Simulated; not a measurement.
# O4PrClBi2Sb, PBE: a self-consistent calculation at fixed positions

Program: an electronic-structure code (development build), plane waves with its own PAW datasets. The cell is a crystal's, with a point defect. It was generated, and needn't be a real material.

## Input

Lengths are in Å, energies in eV and positions fractional. Keys for the starting density, mixing and convergence are left out.

```yaml
crystal:
  lattice:
    - [4.148794, 0.042631, 0.01678]
    - [0.042631, 4.361332, -0.034427]
    - [0.038549, -0.079093, 9.567274]
  atoms:
    - { symbol: O, position: [0.484661, 0.991943, 0.821693] }
    - { symbol: O, position: [0.018887, 0.500346, 0.837531] }
    - { symbol: O, position: [0.522052, 0.022478, 0.162869] }
    - { symbol: O, position: [0.980921, 0.484981, 0.166473] }
    - { symbol: Pr, position: [0.009888, 0.989099, 0.008218] }
    - { symbol: Cl, position: [0.988069, 0.042889, 0.49189] }
    - { symbol: Bi, position: [0.529758, 0.481643, 0.712559] }
    - { symbol: Bi, position: [0.479473, 0.535589, 0.281606] }
    - { symbol: Sb, position: [0.480824, 0.86895, 0.501135] }
kpoints:
  mp_grid: { grid: [4, 4, 2], shift: [0.0, 0.0, 0.5] }
magnetization:
  spin_polarized: false
scf:
  occupations: { method: gaussian, width: 0.1777 }
  lower_state_search: "off"
hamiltonian:
  pseudopotentials: { kind: paw }
  xc: pbe
basis:
  ecutwfc: 420
```

## Result

- Free energy: -41557.8833 eV per cell, -4617.5426 eV per atom (its zero depends on the PAW datasets)
- Energy extrapolated to zero smearing: -41557.7406 eV per cell
- Valence electrons: 89
- k-points at the start of the run: 16
- Spin: not polarised

Electrons near each atom are the smooth valence density's integral over a sphere (radii in Å: O 0.95, Pr 1.40, Cl 1.28, Bi 1.40, Sb 1.40). The spheres may overlap, only waves up to 11 Å⁻¹ are summed, and the values aren't ionic charges.

| Atom | Electrons |
|---|---|
| O 1 | 5.52 |
| O 2 | 5.51 |
| O 3 | 5.54 |
| O 4 | 5.54 |
| Pr 5 | 10.16 |
| Cl 6 | 6.58 |
| Bi 7 | 12.73 |
| Bi 8 | 12.82 |
| Sb 9 | 13.83 |

Long-wave Fourier components of the smooth valence density, as its integral over the cell times exp(-iG·r), in electrons:

| h k l | d, Å | Re | Im |
|---|---|---|---|
| 0 0 1 | 9.566 | -3.11 | -0.73 |
| 0 0 2 | 4.783 | -5.63 | -1.71 |
| 0 1 0 | 4.360 | 0.00 | 7.67 |
| 1 0 0 | 4.148 | -18.7 | -0.65 |
| 0 1 -1 | 3.992 | -2.15 | -6.51 |
| 0 1 1 | 3.943 | 1.57 | -7.09 |
| 1 0 1 | 3.817 | 17.1 | -0.36 |
| 1 0 -1 | 3.794 | 18.8 | 1.26 |
| 0 1 -2 | 3.249 | 32.9 | 6.21 |
| 0 1 2 | 3.196 | 28.1 | 5.56 |
| 0 0 3 | 3.189 | -15.5 | -1.76 |
| 1 0 2 | 3.147 | 18.6 | -0.64 |
| 1 0 -2 | 3.121 | 12.5 | -2.61 |
| 1 1 0 | 3.036 | 1.89 | -9.13 |

This state isn't known to be the ground state.
